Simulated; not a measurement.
# PbC4F6W, PBE: a self-consistent calculation at fixed positions

Program: an electronic-structure code (development build), plane waves with its own PAW datasets. The cell is a crystal's, with a point defect. It was generated, and needn't be a real material.

## Input

Lengths are in Å, energies in eV and positions fractional. Keys for the starting density, mixing and convergence are left out.

```yaml
crystal:
  lattice:
    - [5.14245, -0.091268, 0.014441]
    - [-1.855982, 5.796984, 0.004067]
    - [-2.135763, -2.411417, 5.851539]
  atoms:
    - { symbol: Pb, position: [0.034308, 0.035831, 0.017942] }
    - { symbol: C, position: [0.211064, 0.136217, 0.8334] }
    - { symbol: C, position: [0.821731, 0.876434, 0.211567] }
    - { symbol: F, position: [0.347518, 0.995796, 0.738192] }
    - { symbol: F, position: [0.619247, 0.96445, 0.2664] }
    - { symbol: C, position: [0.155098, 0.315659, 0.718855] }
    - { symbol: C, position: [0.832901, 0.67419, 0.246829] }
    - { symbol: F, position: [0.34695, 0.401167, 0.617416] }
    - { symbol: F, position: [0.630186, 0.565592, 0.374188] }
    - { symbol: F, position: [0.0032, 0.454422, 0.779345] }
    - { symbol: F, position: [0.935629, 0.526148, 0.194699] }
    - { symbol: W, position: [0.581887, 0.922021, 0.518855] }
kpoints:
  mp_grid: { grid: [4, 4, 3], shift: [0.5, 0.0, 0.5] }
magnetization:
  spin_polarized: false
scf:
  occupations: { method: fermi_dirac }
  lower_state_search: "off"
hamiltonian:
  pseudopotentials: { kind: paw }
  xc: pbe
basis:
  ecutwfc: 420
```

## Result

- Free energy: -28121.1433 eV per cell, -2343.4286 eV per atom (its zero depends on the PAW datasets)
- Energy extrapolated to zero smearing: -28121.0168 eV per cell
- Valence electrons: 86
- k-points at the start of the run: 24
- Spin: not polarised

Electrons near each atom are the smooth valence density's integral over a sphere (radii in Å: Pb 1.40, C 1.06, F 0.96, W 1.40). The spheres may overlap, only waves up to 11 Å⁻¹ are summed, and the values aren't ionic charges.

| Atom | Electrons |
|---|---|
| Pb 1 | 12.52 |
| C 2 | 4.46 |
| C 3 | 4.61 |
| F 4 | 6.81 |
| F 5 | 6.94 |
| C 6 | 4.63 |
| C 7 | 5.35 |
| F 8 | 6.76 |
| F 9 | 6.67 |
| F 10 | 6.77 |
| F 11 | 6.97 |
| W 12 | 12.47 |

Long-wave Fourier components of the smooth valence density, as its integral over the cell times exp(-iG·r), in electrons:

| h k l | d, Å | Re | Im |
|---|---|---|---|
| 0 0 1 | 5.861 | -5.21 | -0.23 |
| 0 1 0 | 5.321 | 11.4 | 2.06 |
| 0 1 -1 | 5.013 | -10.7 | -7.18 |
| 1 0 -1 | 4.580 | 1.17 | -5.92 |
| 1 -1 0 | 4.475 | 7.07 | 6.63 |
| 1 0 0 | 4.409 | 2.49 | 3.67 |
| 1 -1 -1 | 3.758 | 7.03 | -5.76 |
| 1 -1 1 | 3.385 | 3.10 | -11.4 |
| 0 1 1 | 3.351 | 19.7 | -4.57 |
| 1 1 -1 | 3.241 | 6.89 | -2.99 |
| 1 0 -2 | 3.129 | 0.57 | 2.79 |
| 0 1 -2 | 3.124 | 13.8 | 1.17 |
| 1 0 1 | 2.969 | 43.8 | -4.07 |
| 0 0 2 | 2.931 | -11.7 | -4.42 |

This state isn't known to be the ground state.
